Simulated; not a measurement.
# TiRh, PBEsol: a self-consistent calculation at fixed positions

Program: an electronic-structure code (development build), plane waves with its own PAW datasets. The cell is a known structure type with other elements put in, then strained and with its atoms displaced. It was generated, and needn't be a real material.

## Input

Lengths are in Å, energies in eV and positions fractional. Keys for the starting density, mixing and convergence are left out.

```yaml
crystal:
  lattice:
    - [3.072308, -0.034598, -0.047432]
    - [-0.034598, 3.37733, -0.017354]
    - [-0.047432, -0.017354, 3.115927]
  atoms:
    - { symbol: Ti, position: [0.529069, 0.531831, 0.532162] }
    - { symbol: Rh, position: [0.962926, 0.017615, 0.021418] }
kpoints:
  mp_grid: { grid: [6, 5, 6], shift: [0.0, 0.5, 0.5] }
magnetization:
  spin_polarized: false
scf:
  occupations: { method: gaussian, width: 0.0256 }
  lower_state_search: "off"
hamiltonian:
  pseudopotentials: { kind: paw }
  xc: pbesol
basis:
  ecutwfc: 420
```

## Result

- Free energy: -8813.8568 eV per cell, -4406.9284 eV per atom (its zero depends on the PAW datasets)
- Energy extrapolated to zero smearing: -8813.8558 eV per cell
- Valence electrons: 29
- k-points at the start of the run: 90
- Spin: not polarised

Electrons near each atom are the smooth valence density's integral over a sphere (radii in Å: Ti 1.40, Rh 1.40). The spheres may overlap, only waves up to 11 Å⁻¹ are summed, and the values aren't ionic charges.

| Atom | Electrons |
|---|---|
| Ti 1 | 10.91 |
| Rh 2 | 16.27 |

Long-wave Fourier components of the smooth valence density, as its integral over the cell times exp(-iG·r), in electrons:

| h k l | d, Å | Re | Im |
|---|---|---|---|
| 0 1 0 | 3.377 | 3.88 | 0.29 |
| 0 0 1 | 3.115 | 3.64 | 0.03 |
| 1 0 0 | 3.071 | 3.35 | 3.90 |
| 0 1 -1 | 2.302 | 13.7 | 0.20 |
| 1 -1 0 | 2.297 | 13.2 | 2.80 |
| 0 1 1 | 2.277 | 12.8 | -4.10 |
| 1 1 0 | 2.248 | 12.8 | -1.09 |
| 1 0 -1 | 2.221 | 12.6 | 2.88 |
| 1 0 1 | 2.154 | 12.2 | -1.23 |
| 1 -1 -1 | 1.862 | 0.96 | 1.75 |
| 1 1 -1 | 1.849 | 1.36 | 2.25 |
| 1 -1 1 | 1.835 | 1.40 | 1.97 |
| 1 1 1 | 1.797 | 2.05 | 2.20 |
| 0 2 0 | 1.688 | 8.19 | -2.52 |

This state isn't known to be the ground state.
